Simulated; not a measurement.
# B6Nd, PBE: a self-consistent calculation at fixed positions

Program: an electronic-structure code (development build), plane waves with its own PAW datasets. The cell is a known structure type with other elements put in, then strained and with its atoms displaced. It was generated, and needn't be a real material.

## Input

Lengths are in Å, energies in eV and positions fractional. Keys for the starting density, mixing and convergence are left out.

```yaml
crystal:
  lattice:
    - [4.005529, 0.035784, 0.004237]
    - [0.035784, 4.077747, -0.028371]
    - [0.004237, -0.028371, 4.096687]
  atoms:
    - { symbol: B, position: [0.193833, 0.510278, 0.476073] }
    - { symbol: B, position: [0.499229, 0.182841, 0.495377] }
    - { symbol: B, position: [0.770443, 0.516388, 0.476009] }
    - { symbol: B, position: [0.52423, 0.798145, 0.467836] }
    - { symbol: B, position: [0.489301, 0.499983, 0.203845] }
    - { symbol: B, position: [0.490818, 0.483601, 0.806022] }
    - { symbol: Nd, position: [0.968035, 0.979348, 0.004438] }
kpoints:
  mp_grid: { grid: [5, 5, 5], shift: [0.0, 0.5, 0.0] }
magnetization:
  spin_polarized: false
scf:
  occupations: { method: fermi_dirac }
  lower_state_search: "off"
hamiltonian:
  pseudopotentials: { kind: paw }
  xc: pbe
basis:
  ecutwfc: 420
```

## Result

- Free energy: -8267.3876 eV per cell, -1181.0554 eV per atom (its zero depends on the PAW datasets)
- Energy extrapolated to zero smearing: -8267.1177 eV per cell
- Valence electrons: 32
- k-points at the start of the run: 63
- Spin: not polarised

Electrons near each atom are the smooth valence density's integral over a sphere (radii in Å: B 1.15, Nd 1.40). The spheres may overlap, only waves up to 11 Å⁻¹ are summed, and the values aren't ionic charges.

| Atom | Electrons |
|---|---|
| B 1 | 3.60 |
| B 2 | 3.64 |
| B 3 | 4.01 |
| B 4 | 3.98 |
| B 5 | 4.02 |
| B 6 | 3.49 |
| Nd 7 | 11.54 |

Long-wave Fourier components of the smooth valence density, as the integral over the cell of the density times exp(-iG·r), in electrons:

| h k l | d, Å | Re | Im |
|---|---|---|---|
| 0 0 1 | 4.096 | 2.20 | -1.41 |
| 0 1 0 | 4.077 | 2.21 | 1.41 |
| 1 0 0 | 4.005 | 1.64 | 1.95 |
| 0 1 -1 | 2.910 | 6.66 | 0.24 |
| 1 1 0 | 2.883 | 6.66 | 2.31 |
| 0 1 1 | 2.870 | 7.37 | 0.67 |
| 1 0 1 | 2.867 | 7.26 | 0.97 |
| 1 0 -1 | 2.861 | 7.07 | 0.75 |
| 1 -1 0 | 2.832 | 7.34 | 0.45 |
| 1 1 -1 | 2.367 | 6.46 | 1.63 |
| 1 1 1 | 2.349 | 5.95 | 1.55 |
| 1 -1 1 | 2.342 | 6.21 | 0.26 |
| 1 -1 -1 | 2.317 | 5.52 | 0.44 |
| 0 0 2 | 2.048 | 4.74 | 0.58 |

This state isn't known to be the ground state. Spin polarisation was switched off, and a magnetic state may lie much lower.
